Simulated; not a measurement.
# In2CdI4, PBE with spin-orbit coupling: a self-consistent calculation at fixed positions

Program: an electronic-structure code (development build), plane waves with its own PAW datasets. The cell is a known structure type with other elements put in, at an estimated volume. It was generated, and needn't be a real material.

## Input

Lengths are in Å, energies in eV and positions fractional. Keys for the starting density, mixing and convergence are left out.

```yaml
crystal:
  lattice:
    - [0.0, 6.467946, 0.0]
    - [6.467946, 0.0, 0.0]
    - [3.233973, 3.233973, -6.4669]
  atoms:
    - { symbol: In, position: [0.75, 0.25, 0.5] }
    - { symbol: Cd, position: [0.0, 0.0, 0.0] }
    - { symbol: I, position: [0.365, 0.405, 0.73] }
    - { symbol: I, position: [0.595, 0.095, 0.27] }
    - { symbol: I, position: [0.905, 0.865, 0.73] }
    - { symbol: I, position: [0.135, 0.635, 0.27] }
    - { symbol: In, position: [0.5, 0.5, 0.0] }
kpoints:
  mp_grid: { grid: [3, 3, 3], shift: [0.0, 0.0, 0.0] }
magnetization:
  noncollinear: true
  spin_orbit: true
scf:
  occupations: { method: fermi_dirac }
hamiltonian:
  pseudopotentials: { kind: paw_fr }
  xc: pbe
basis:
  ecutwfc: 420
```

## Result

- Free energy: -49520.8270 eV per cell, -7074.4039 eV per atom (its zero depends on the PAW datasets)
- Energy extrapolated to zero smearing: -49520.7893 eV per cell
- Valence electrons: 114
- k-points at the start of the run: 6
- Spin: spinor wavefunctions, with every site's spin moment under 0.01 μB

Electrons near each atom are the smooth valence density's integral over a sphere (radii in Å: In 1.40, Cd 1.40, I 1.40). The spheres may overlap, only waves up to 11 Å⁻¹ are summed, and the values aren't ionic charges.

| Atom | Electrons |
|---|---|
| In 1 | 11.53 |
| Cd 2 | 18.64 |
| I 3 | 15.14 |
| I 4 | 15.14 |
| I 5 | 15.14 |
| I 6 | 15.14 |
| In 7 | 11.53 |

Long-wave Fourier components of the smooth valence density, as its integral over the cell times exp(-iG·r), in electrons:

| h k l | d, Å | Re | Im |
|---|---|---|---|
| 0 0 1 | 6.467 | 10.5 | 0.00 |
| 0 1 0 | 5.785 | 6.71 | -5.42 |
| 0 1 1 | 5.785 | 6.71 | 5.42 |
| 1 0 0 | 5.785 | 6.71 | 5.42 |
| 1 0 1 | 5.785 | 6.71 | -5.42 |
| 1 1 1 | 4.574 | 15.6 | 0.00 |
| 1 -1 0 | 4.574 | 15.6 | 0.00 |
| 1 1 0 | 3.734 | 33.1 | 46.6 |
| 1 1 2 | 3.734 | 33.1 | -46.6 |
| 1 -1 1 | 3.734 | 33.1 | 46.6 |
| 1 -1 -1 | 3.734 | 33.1 | -46.6 |
| 0 1 2 | 3.587 | 6.13 | -12.0 |
| 0 1 -1 | 3.587 | 6.13 | 12.0 |
| 1 0 2 | 3.587 | 6.13 | 12.0 |

This state isn't known to be the ground state.
